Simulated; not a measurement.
# C2N3Ce3Cr2, r2SCAN: a self-consistent calculation at fixed positions

Program: an electronic-structure code (development build), plane waves with its own PAW datasets. The cell is a known structure type with other elements put in, at an estimated volume. It was generated, and needn't be a real material.

## Input

Lengths are in Å, energies in eV and positions fractional. Keys for the starting density, mixing and convergence are left out.

```yaml
crystal:
  lattice:
    - [0.0, 3.63695976, 0.0]
    - [3.63695976, 0.0, 0.0]
    - [1.81847938, 1.81847938, -10.2979666]
  atoms:
    - { symbol: C, position: [0.19767, 0.19767, 0.60466] }
    - { symbol: C, position: [0.80233, 0.80233, 0.39534] }
    - { symbol: "N", position: [0.11431, 0.11431, 0.77138] }
    - { symbol: "N", position: [0.88569, 0.88569, 0.22862] }
    - { symbol: Ce, position: [0.37306, 0.37306, 0.25388] }
    - { symbol: Ce, position: [0.62694, 0.62694, 0.74612] }
    - { symbol: "N", position: [0.5, 0.5, 0.0] }
    - { symbol: Ce, position: [0.0, 0.0, 0.0] }
    - { symbol: Cr, position: [0.25, 0.75, 0.5] }
    - { symbol: Cr, position: [0.75, 0.25, 0.5] }
kpoints:
  mp_grid: { grid: [5, 5, 2], shift: [0.5, 0.5, 0.5] }
magnetization:
  spin_polarized: false
scf:
  occupations: { method: gaussian, width: 0.016 }
  lower_state_search: standard
hamiltonian:
  pseudopotentials: { kind: paw }
  xc: r2scan
basis:
  ecutwfc: 500
```

## Result

- Free energy: -28199.5797 eV per cell, -2819.9580 eV per atom (its zero depends on the PAW datasets)
- Energy extrapolated to zero smearing: -28199.5780 eV per cell
- Valence electrons: 87
- k-points at the start of the run: 15
- Spin: not polarised

Electrons near each atom are the smooth valence density's integral over a sphere (radii in Å: C 1.06, N 1.02, Ce 1.40, Cr 1.40). The spheres may overlap, only waves up to 11 Å⁻¹ are summed, and the values aren't ionic charges.

| Atom | Electrons |
|---|---|
| C 1 | 3.84 |
| C 2 | 3.84 |
| N 3 | 4.88 |
| N 4 | 4.88 |
| Ce 5 | 9.36 |
| Ce 6 | 9.36 |
| N 7 | 4.77 |
| Ce 8 | 9.41 |
| Cr 9 | 14.03 |
| Cr 10 | 14.03 |

Long-wave Fourier components of the smooth valence density, as its integral over the cell times exp(-iG·r), in electrons:

| h k l | d, Å | Re | Im |
|---|---|---|---|
| 0 0 1 | 10.298 | -16.4 | 0.00 |
| 0 0 2 | 5.149 | 13.5 | 0.00 |
| 0 1 1 | 3.582 | 1.29 | 0.00 |
| 1 0 1 | 3.582 | 1.29 | 0.00 |
| 0 1 0 | 3.582 | 1.29 | 0.00 |
| 1 0 0 | 3.582 | 1.29 | 0.00 |
| 0 0 3 | 3.433 | -11.2 | 0.00 |
| 0 1 2 | 3.214 | 0.81 | 0.00 |
| 0 1 -1 | 3.214 | 0.81 | 0.00 |
| 1 0 2 | 3.214 | 0.81 | 0.00 |
| 1 0 -1 | 3.214 | 0.81 | 0.00 |
| 0 1 3 | 2.726 | 3.96 | 0.00 |
| 0 1 -2 | 2.726 | 3.96 | 0.00 |
| 1 0 3 | 2.726 | 3.96 | 0.00 |

This state isn't known to be the ground state.
